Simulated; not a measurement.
# MgErNi6B2Si2, PBE: a self-consistent calculation at fixed positions

Program: an electronic-structure code (development build), plane waves with its own PAW datasets. The cell is a stack of two films. It was generated, and needn't be a real material.

## Input

Lengths are in Å, energies in eV and positions fractional. Keys for the starting density, mixing and convergence are left out.

```yaml
crystal:
  lattice:
    - [3.941274, -0.027878, -0.047643]
    - [0.027878, -3.791702, -0.027056]
    - [-0.156955, 0.089133, 12.767144]
  atoms:
    - { symbol: Mg, position: [0.927231, 0.549693, 0.075261] }
    - { symbol: Er, position: [0.388182, 0.057943, 0.21983] }
    - { symbol: Ni, position: [0.277772, 0.509917, 0.567525] }
    - { symbol: Ni, position: [0.288677, 0.533364, 0.882341] }
    - { symbol: Ni, position: [0.764927, 0.521438, 0.421653] }
    - { symbol: Ni, position: [0.798938, 0.482715, 0.733019] }
    - { symbol: Ni, position: [0.775698, 0.014167, 0.558343] }
    - { symbol: Ni, position: [0.829412, 0.992119, 0.876433] }
    - { symbol: B, position: [0.78049, 0.513476, 0.578033] }
    - { symbol: B, position: [0.760732, 0.462573, 0.871442] }
    - { symbol: Si, position: [0.251625, 0.00991, 0.400242] }
    - { symbol: Si, position: [0.308432, 0.007468, 0.733761] }
kpoints:
  mp_grid: { grid: [5, 5, 2], shift: [0.0, 0.0, 0.0] }
magnetization:
  spin_polarized: false
scf:
  occupations: { method: fermi_dirac }
  lower_state_search: "off"
hamiltonian:
  pseudopotentials: { kind: paw }
  xc: pbe
basis:
  ecutwfc: 420
```

## Result

- Free energy: -50629.7290 eV per cell, -4219.1441 eV per atom (its zero depends on the PAW datasets)
- Energy extrapolated to zero smearing: -50629.3615 eV per cell
- Valence electrons: 154
- k-points at the start of the run: 26
- Spin: not polarised

Electrons near each atom are the smooth valence density's integral over a sphere (radii in Å: Mg 1.40, Er 1.40, Ni 1.38, B 1.15, Si 1.40). The spheres may overlap, only waves up to 11 Å⁻¹ are summed, and the values aren't ionic charges.

| Atom | Electrons |
|---|---|
| Mg 1 | 8.84 |
| Er 2 | 20.10 |
| Ni 3 | 17.80 |
| Ni 4 | 17.81 |
| Ni 5 | 17.58 |
| Ni 6 | 18.07 |
| Ni 7 | 17.98 |
| Ni 8 | 18.00 |
| B 9 | 3.40 |
| B 10 | 3.58 |
| Si 11 | 3.17 |
| Si 12 | 3.01 |

Long-wave Fourier components of the smooth valence density, as its integral over the cell times exp(-iG·r), in electrons:

| h k l | d, Å | Re | Im |
|---|---|---|---|
| 0 0 1 | 12.763 | -15.7 | 26.7 |
| 0 0 2 | 6.382 | 4.67 | 8.35 |
| 0 0 3 | 4.255 | -36.7 | 28.2 |
| 1 0 0 | 3.940 | 3.47 | 20.9 |
| 0 1 0 | 3.791 | -21.5 | -0.13 |
| 1 0 -1 | 3.791 | 21.0 | -29.1 |
| 1 0 1 | 3.739 | -11.8 | 0.96 |
| 0 1 -1 | 3.648 | 13.5 | 23.2 |
| 0 1 1 | 3.620 | 4.94 | -18.6 |
| 1 0 -2 | 3.389 | 21.0 | 4.85 |
| 1 0 2 | 3.317 | 2.76 | 10.3 |
| 0 1 -2 | 3.279 | -7.61 | 15.0 |
| 0 1 2 | 3.240 | -18.1 | 3.00 |
| 0 0 4 | 3.191 | -14.0 | -3.03 |

This state isn't known to be the ground state.
